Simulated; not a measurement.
# Mn2F6, RPBE +U: a self-consistent calculation at fixed positions

Program: an electronic-structure code (development build), plane waves with its own PAW datasets. The cell is a known structure type with other elements put in, at an estimated volume. It was generated, and needn't be a real material.

## Input

Lengths are in Å, energies in eV and positions fractional. Keys for the starting density, mixing and convergence are left out.

```yaml
crystal:
  lattice:
    - [0.0, 3.806224, 3.806224]
    - [3.806224, 0.0, 3.806224]
    - [3.806224, 3.806224, 0.0]
  symmetry: { detect: false, time_reversal: true }
  atoms:
    - { symbol: Mn, position: [0.0, 0.0, 0.0], spin: 4.5 }
    - { symbol: Mn, position: [0.5, 0.5, 0.5], spin: 4.5 }
    - { symbol: F, position: [0.724, 0.276, 0.276] }
    - { symbol: F, position: [0.276, 0.724, 0.276] }
    - { symbol: F, position: [0.276, 0.724, 0.724] }
    - { symbol: F, position: [0.724, 0.276, 0.724] }
    - { symbol: F, position: [0.276, 0.276, 0.724] }
    - { symbol: F, position: [0.724, 0.724, 0.276] }
kpoints:
  mp_grid: { grid: [4, 4, 4], shift: [0.0, 0.0, 0.0] }
magnetization:
  spin_polarized: true
scf:
  occupations: { method: fermi_dirac }
  lower_state_search: standard
hamiltonian:
  pseudopotentials: { kind: paw }
  xc: rpbe
  hubbard:
    projectors: atomic
    sites: [{ species: Mn, l: d, u_eff: 3.87 }]
    double_counting: amf
basis:
  ecutwfc: 420
```

## Result

- Free energy: -12672.7776 eV per cell, -1584.0972 eV per atom (its zero depends on the PAW datasets)
- Energy extrapolated to zero smearing: -12672.7776 eV per cell
- Valence electrons: 72
- k-points at the start of the run: 36
- Spin: collinear
- Total spin moment of the cell: about -2.0 μB

Electrons near each atom are the smooth valence density's integral over a sphere (radii in Å: Mn 1.40, F 0.96). The spheres may overlap, only waves up to 11 Å⁻¹ are summed, and the values aren't ionic charges. The spin moments are the program's own, from other spheres that don't overlap.

| Atom | Electrons | Spin moment, μB |
|---|---|---|
| Mn 1 | 14.02 | 0.82 |
| Mn 2 | 18.59 | -2.08 |
| F 3 | 6.82 | -0.07 |
| F 4 | 6.82 | -0.07 |
| F 5 | 6.82 | -0.07 |
| F 6 | 6.82 | -0.07 |
| F 7 | 6.82 | -0.07 |
| F 8 | 6.82 | -0.07 |

Long-wave Fourier components of the smooth valence density, as the integral over the cell of the density times exp(-iG·r), in electrons:

| h k l | d, Å | Re | Im |
|---|---|---|---|
| 0 1 0 | 4.395 | -6.07 | 0.00 |
| 1 0 0 | 4.395 | -6.07 | 0.00 |
| 0 0 1 | 4.395 | -6.06 | 0.00 |
| 1 1 1 | 4.395 | -6.07 | 0.00 |
| 1 1 0 | 3.806 | 35.5 | 0.00 |
| 0 1 1 | 3.806 | 35.5 | 0.00 |
| 1 0 1 | 3.806 | 35.5 | 0.00 |
| 1 -1 0 | 2.691 | 9.80 | 0.00 |
| 0 1 -1 | 2.691 | 9.84 | 0.00 |
| 1 0 -1 | 2.691 | 9.84 | 0.00 |
| 1 2 1 | 2.691 | 9.80 | 0.00 |
| 2 1 1 | 2.691 | 9.80 | 0.00 |
| 1 1 2 | 2.691 | 9.84 | 0.00 |
| 0 2 1 | 2.295 | 1.54 | 0.00 |

This state isn't known to be the ground state.
